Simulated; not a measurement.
# CuCs, r2SCAN0: a self-consistent calculation at fixed positions

Program: an electronic-structure code (development build), plane waves with its own PAW datasets. The cell is a known structure type with other elements put in, at an estimated volume. It was generated, and needn't be a real material.

## Input

Lengths are in Å, energies in eV and positions fractional. Keys for the starting density, mixing and convergence are left out.

```yaml
crystal:
  lattice:
    - [0.0, 2.93460666, 2.93460666]
    - [2.93460666, 0.0, 2.93460666]
    - [2.93460666, 2.93460666, 0.0]
  atoms:
    - { symbol: Cu, position: [0.0, 0.0, 0.0], spin: 1.0 }
    - { symbol: Cs, position: [0.5, 0.5, 0.5] }
kpoints:
  mp_grid: { grid: [3, 3, 3], shift: [0, 0, 0] }
magnetization:
  spin_polarized: true
scf:
  occupations: { method: gaussian, width: 0.0119 }
hamiltonian:
  pseudopotentials: { kind: paw }
  xc: r2scan0
basis:
  ecutwfc: 500
```

## Result

The hybrid ran on the mesh above. Its free energy and density were then corrected to a 5×5×5 mesh, by adding the change that an r2SCAN run showed between the two meshes.

- Free energy: -12312.6449 eV per cell, -6156.3225 eV per atom (its zero depends on the PAW datasets)
- Valence electrons: 28
- k-points at the start of the run: 4
- Spin: collinear, with every site's spin moment under 0.01 μB

Electrons near each atom are the smooth valence density's integral over a sphere (radii in Å: Cu 1.40, Cs 1.40). The spheres may overlap, only waves up to 11 Å⁻¹ are summed, and the values aren't ionic charges.

| Atom | Electrons |
|---|---|
| Cu 1 | 18.55 |
| Cs 2 | 6.83 |

Long-wave Fourier components of the smooth valence density, as its integral over the cell times exp(-iG·r), in electrons:

| h k l | d, Å | Re | Im |
|---|---|---|---|
| 0 0 1 | 3.389 | 11.8 | 0.00 |
| 0 1 0 | 3.389 | 11.8 | 0.00 |
| 1 0 0 | 3.389 | 11.8 | 0.00 |
| 1 1 1 | 3.389 | 11.8 | 0.00 |
| 0 1 1 | 2.935 | 17.4 | 0.00 |
| 1 0 1 | 2.935 | 17.4 | 0.00 |
| 1 1 0 | 2.935 | 17.4 | 0.00 |
| 0 1 -1 | 2.075 | 12.6 | 0.00 |
| 1 0 -1 | 2.075 | 12.6 | 0.00 |
| 1 1 2 | 2.075 | 12.6 | 0.00 |
| 1 2 1 | 2.075 | 12.6 | 0.00 |
| 1 -1 0 | 2.075 | 12.6 | 0.00 |
| 2 1 1 | 2.075 | 12.6 | 0.00 |
| 0 1 2 | 1.770 | 10.2 | 0.00 |

This state isn't known to be the ground state.
